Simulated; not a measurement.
# AgO2Fe, HSE06: a self-consistent calculation at fixed positions

Program: an electronic-structure code (development build), plane waves with its own PAW datasets. The cell is strained, with displaced atoms. It was generated, and needn't be a real material.

## Input

Lengths are in Å, energies in eV and positions fractional. Keys for the starting density, mixing and convergence are left out.

```yaml
crystal:
  lattice:
    - [2.960346, 0.001111, 0.033323]
    - [-1.479211, 2.574131, -0.017252]
    - [-1.411908, 0.856279, 5.978826]
  atoms:
    - { symbol: Ag, position: [0.977975, 0.983474, 0.982551] }
    - { symbol: O, position: [0.112981, 0.894119, 0.333824] }
    - { symbol: O, position: [0.872522, 0.095079, 0.665576] }
    - { symbol: Fe, position: [0.516408, 0.513463, 0.490453], spin: 4.0 }
kpoints:
  mp_grid: { grid: [7, 7, 3], shift: [0, 0, 0] }
magnetization:
  spin_polarized: true
scf:
  occupations: { method: fermi_dirac, width: 0.0727 }
hamiltonian:
  pseudopotentials: { kind: paw }
  xc: hse06
basis:
  ecutwfc: 420
```

## Result

- Free energy: -13206.3092 eV per cell, -3301.5773 eV per atom (its zero depends on the PAW datasets)
- Energy extrapolated to zero smearing: -13206.3092 eV per cell
- Valence electrons: 47
- k-points at the start of the run: 74
- Spin: collinear
- Total spin moment of the cell: about 5.0 μB

Electrons near each atom are the smooth valence density's integral over a sphere (radii in Å: Ag 1.40, O 0.95, Fe 1.40). The spheres may overlap, only waves up to 11 Å⁻¹ are summed, and the values aren't ionic charges. The spin moments are the program's own, from other spheres that don't overlap.

| Atom | Electrons | Spin moment, μB |
|---|---|---|
| Ag 1 | 18.38 | 0.03 |
| O 2 | 5.83 | 0.30 |
| O 3 | 5.85 | 0.28 |
| Fe 4 | 16.13 | 3.94 |

Long-wave Fourier components of the smooth valence density, as its integral over the cell times exp(-iG·r), in electrons:

| h k l | d, Å | Re | Im |
|---|---|---|---|
| 0 0 1 | 5.995 | -3.11 | 0.99 |
| 0 0 2 | 2.997 | 19.0 | 4.08 |
| 0 1 0 | 2.549 | 7.36 | 2.22 |
| 1 0 0 | 2.548 | 6.69 | 2.82 |
| 1 -1 -1 | 2.533 | 6.92 | 0.03 |
| 1 -1 0 | 2.480 | 22.1 | 0.20 |
| 0 1 1 | 2.475 | 21.2 | 2.05 |
| 1 0 -1 | 2.456 | 22.1 | -1.21 |
| 1 0 1 | 2.248 | 11.9 | 1.65 |
| 0 1 -1 | 2.235 | 12.3 | -1.59 |
| 1 -1 -2 | 2.209 | 11.8 | -3.06 |
| 1 -1 1 | 2.108 | -5.98 | 0.84 |
| 0 1 2 | 2.093 | -6.11 | 2.31 |
| 1 0 -2 | 2.071 | -5.71 | 0.94 |

This state isn't known to be the ground state. A hybrid can settle in a wrong state on a partly filled d or f shell, so these values are doubtful.
